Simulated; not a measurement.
# Zn2CaSbIn, PBE: a self-consistent calculation at fixed positions

Program: an electronic-structure code (development build), plane waves with its own PAW datasets. The cell is a crystal's, with a point defect. It was generated, and needn't be a real material.

## Input

Lengths are in Å, energies in eV and positions fractional. Keys for the starting density, mixing and convergence are left out.

```yaml
crystal:
  lattice:
    - [4.318102, 0.045916, -0.022274]
    - [-2.119287, 3.782512, 0.072419]
    - [-0.037436, 0.118929, 7.168388]
  atoms:
    - { symbol: Zn, position: [0.318631, 0.666803, 0.615554] }
    - { symbol: Zn, position: [0.654101, 0.346592, 0.369496] }
    - { symbol: Ca, position: [0.998582, 0.989404, 0.98855] }
    - { symbol: Sb, position: [0.328318, 0.621703, 0.225679] }
    - { symbol: In, position: [0.66376, 0.325533, 0.727977] }
kpoints:
  mp_grid: { grid: [5, 5, 3], shift: [0.0, 0.0, 0.0] }
magnetization:
  spin_polarized: false
scf:
  occupations: { method: fermi_dirac, width: 0.0232 }
  lower_state_search: "off"
hamiltonian:
  pseudopotentials: { kind: paw }
  xc: pbe
basis:
  ecutwfc: 420
```

## Result

- Free energy: -20537.7040 eV per cell, -4107.5408 eV per atom (its zero depends on the PAW datasets)
- Energy extrapolated to zero smearing: -20537.7014 eV per cell
- Valence electrons: 62
- k-points at the start of the run: 38
- Spin: not polarised

Electrons near each atom are the smooth valence density's integral over a sphere (radii in Å: Zn 1.40, Ca 1.40, Sb 1.40, In 1.40). The spheres may overlap, only waves up to 11 Å⁻¹ are summed, and the values aren't ionic charges.

| Atom | Electrons |
|---|---|
| Zn 1 | 11.26 |
| Zn 2 | 11.35 |
| Ca 3 | 8.52 |
| Sb 4 | 13.31 |
| In 5 | 11.67 |

Long-wave Fourier components of the smooth valence density, as its integral over the cell times exp(-iG·r), in electrons:

| h k l | d, Å | Re | Im |
|---|---|---|---|
| 0 0 1 | 7.165 | -6.74 | -1.89 |
| 0 1 0 | 3.803 | -15.2 | 0.12 |
| 1 0 0 | 3.789 | -12.3 | -2.30 |
| 1 -1 0 | 3.721 | -9.69 | 0.97 |
| 0 0 2 | 3.583 | -11.2 | -4.50 |
| 0 1 1 | 3.406 | 15.9 | 6.11 |
| 1 0 1 | 3.359 | 7.41 | 0.77 |
| 1 0 -1 | 3.341 | 16.8 | -3.15 |
| 1 -1 -1 | 3.337 | 6.90 | 4.73 |
| 0 1 -1 | 3.315 | 8.82 | -2.69 |
| 1 -1 1 | 3.268 | 17.2 | -0.13 |
| 0 1 2 | 2.652 | 26.4 | 4.67 |
| 1 -1 -2 | 2.614 | -4.40 | -4.91 |
| 1 0 2 | 2.612 | -2.27 | 1.55 |

This state isn't known to be the ground state.
